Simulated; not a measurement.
# F12Rh4, PBE: a self-consistent calculation at fixed positions

Program: an electronic-structure code (development build), plane waves with its own PAW datasets. The cell is a slab in vacuum. It was generated, and needn't be a real material.

## Input

Lengths are in Å, energies in eV and positions fractional. Keys for the starting density, mixing and convergence are left out.

```yaml
crystal:
  lattice:
    - [5.404207, 0.0, 0.0]
    - [-2.264535, 4.387308, 0.0]
    - [0.0, 0.0, 17.500089]
  atoms:
    - { symbol: F, position: [0.629944, 0.073814, 0.096302] }
    - { symbol: F, position: [0.411479, 0.487089, 0.331401] }
    - { symbol: F, position: [0.560356, 0.537146, 0.164369] }
    - { symbol: F, position: [0.29907, 0.902533, 0.399194] }
    - { symbol: F, position: [0.74363, 0.641261, 0.027634] }
    - { symbol: F, position: [0.494035, 0.021153, 0.25758] }
    - { symbol: F, position: [0.181277, 0.168593, 0.057145] }
    - { symbol: F, position: [0.925853, 0.528038, 0.287013] }
    - { symbol: F, position: [0.003019, 0.065238, 0.205053] }
    - { symbol: F, position: [0.734282, 0.419097, 0.437159] }
    - { symbol: F, position: [0.097471, 0.663886, 0.133898] }
    - { symbol: F, position: [0.832189, 0.983599, 0.365209] }
    - { symbol: Rh, position: [0.7694, 0.327618, 0.187753] }
    - { symbol: Rh, position: [0.517594, 0.678717, 0.424051] }
    - { symbol: Rh, position: [0.405815, 0.624578, 0.085287] }
    - { symbol: Rh, position: [0.142982, 0.948206, 0.318818] }
kpoints:
  mp_grid: { grid: [4, 4, 1], shift: [0.0, 0.5, 0.0] }
magnetization:
  spin_polarized: false
scf:
  occupations: { method: fermi_dirac }
  lower_state_search: "off"
hamiltonian:
  pseudopotentials: { kind: paw }
  xc: pbe
basis:
  ecutwfc: 420
```

## Result

- Free energy: -35295.2003 eV per cell, -2205.9500 eV per atom (its zero depends on the PAW datasets)
- Energy extrapolated to zero smearing: -35295.0769 eV per cell
- Valence electrons: 152
- k-points at the start of the run: 8
- Spin: not polarised

Electrons near each atom are the smooth valence density's integral over a sphere (radii in Å: F 0.96, Rh 1.40). The spheres may overlap, only waves up to 11 Å⁻¹ are summed, and the values aren't ionic charges.

| Atom | Electrons |
|---|---|
| F 1 | 6.69 |
| F 2 | 6.70 |
| F 3 | 6.84 |
| F 4 | 6.88 |
| F 5 | 6.57 |
| F 6 | 6.69 |
| F 7 | 6.56 |
| F 8 | 6.71 |
| F 9 | 6.60 |
| F 10 | 6.60 |
| F 11 | 6.68 |
| F 12 | 6.70 |
| Rh 13 | 16.50 |
| Rh 14 | 16.34 |
| Rh 15 | 16.57 |
| Rh 16 | 16.84 |

Long-wave Fourier components of the smooth valence density, as the integral over the cell of the density times exp(-iG·r), in electrons:

| h k l | d, Å | Re | Im |
|---|---|---|---|
| 0 0 1 | 17.500 | 6.26 | -104 |
| 0 0 2 | 8.750 | -10.9 | -1.93 |
| 0 0 3 | 5.833 | 5.33 | -38.9 |
| 1 0 0 | 4.802 | -16.3 | 5.91 |
| 1 0 1 | 4.631 | 5.19 | 5.34 |
| 1 0 -1 | 4.631 | -1.07 | -2.46 |
| 1 -1 0 | 4.395 | 4.10 | -2.81 |
| 0 1 0 | 4.387 | -7.93 | 15.3 |
| 0 0 4 | 4.375 | -23.5 | -3.80 |
| 1 -1 1 | 4.262 | -7.21 | 8.94 |
| 1 -1 -1 | 4.262 | 5.96 | 1.49 |
| 0 1 1 | 4.256 | -4.66 | -8.34 |
| 0 1 -1 | 4.256 | -13.8 | -8.12 |
| 1 0 2 | 4.210 | -11.5 | 0.10 |

This state isn't known to be the ground state.
